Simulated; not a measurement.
# Nd2H4Rh2Ge2Sm, r2SCAN: a self-consistent calculation at fixed positions

Program: an electronic-structure code (development build), plane waves with its own PAW datasets. The cell is a stack of two films. It was generated, and needn't be a real material.

## Input

Lengths are in Å, energies in eV and positions fractional. Keys for the starting density, mixing and convergence are left out.

```yaml
crystal:
  lattice:
    - [4.043068, -0.01681, -0.01411]
    - [0.01681, -4.049099, 0.055683]
    - [-0.039994, -0.157828, 11.312351]
  atoms:
    - { symbol: Nd, position: [0.806355, 0.743323, 0.160558] }
    - { symbol: Nd, position: [0.335355, 0.181321, 0.395722] }
    - { symbol: H, position: [0.273881, 0.715146, 0.055667] }
    - { symbol: H, position: [0.788409, 0.204499, 0.287341] }
    - { symbol: H, position: [0.713277, 0.170521, 0.066255] }
    - { symbol: H, position: [0.349175, 0.709561, 0.287322] }
    - { symbol: Rh, position: [0.853304, 0.29702, 0.56413] }
    - { symbol: Rh, position: [0.380897, 0.792968, 0.566095] }
    - { symbol: Ge, position: [0.377395, 0.288289, 0.914507] }
    - { symbol: Ge, position: [0.392716, 0.287276, 0.690179] }
    - { symbol: Sm, position: [0.909817, 0.788791, 0.779627] }
kpoints:
  mp_grid: { grid: [5, 5, 2], shift: [0.0, 0.5, 0.5] }
magnetization:
  spin_polarized: false
scf:
  occupations: { method: fermi_dirac, width: 0.0118 }
  lower_state_search: standard
hamiltonian:
  pseudopotentials: { kind: paw }
  xc: r2scan
basis:
  ecutwfc: 500
```

## Result

- Free energy: -44441.2414 eV per cell, -4040.1129 eV per atom (its zero depends on the PAW datasets)
- Energy extrapolated to zero smearing: -44441.2328 eV per cell
- Valence electrons: 110
- k-points at the start of the run: 25
- Spin: not polarised

Electrons near each atom are the smooth valence density's integral over a sphere (radii in Å: Nd 1.40, H 0.66, Rh 1.40, Ge 1.40, Sm 1.40). The spheres may overlap, only waves up to 11 Å⁻¹ are summed, and the values aren't ionic charges.

| Atom | Electrons |
|---|---|
| Nd 1 | 11.47 |
| Nd 2 | 11.73 |
| H 3 | 0.63 |
| H 4 | 0.68 |
| H 5 | 0.66 |
| H 6 | 0.68 |
| Rh 7 | 16.43 |
| Rh 8 | 16.53 |
| Ge 9 | 12.73 |
| Ge 10 | 13.47 |
| Sm 11 | 13.74 |

Long-wave Fourier components of the smooth valence density, as its integral over the cell times exp(-iG·r), in electrons:

| h k l | d, Å | Re | Im |
|---|---|---|---|
| 0 0 1 | 11.309 | -22.7 | 25.8 |
| 0 0 2 | 5.654 | 2.87 | -14.2 |
| 0 1 0 | 4.048 | 0.72 | -10.1 |
| 1 0 0 | 4.043 | -11.3 | -6.57 |
| 0 1 1 | 3.845 | 4.16 | 4.04 |
| 1 0 -1 | 3.816 | -2.43 | 8.72 |
| 1 0 1 | 3.798 | 10.8 | 2.08 |
| 0 1 -1 | 3.778 | -10.8 | 10.4 |
| 0 0 3 | 3.770 | -8.09 | 12.0 |
| 0 1 2 | 3.336 | 11.2 | -7.53 |
| 1 0 -2 | 3.300 | -21.1 | -4.43 |
| 1 0 2 | 3.278 | 5.19 | -9.84 |
| 0 1 -2 | 3.249 | -12.4 | -14.1 |
| 1 1 0 | 2.873 | -9.84 | 9.76 |

This state isn't known to be the ground state.
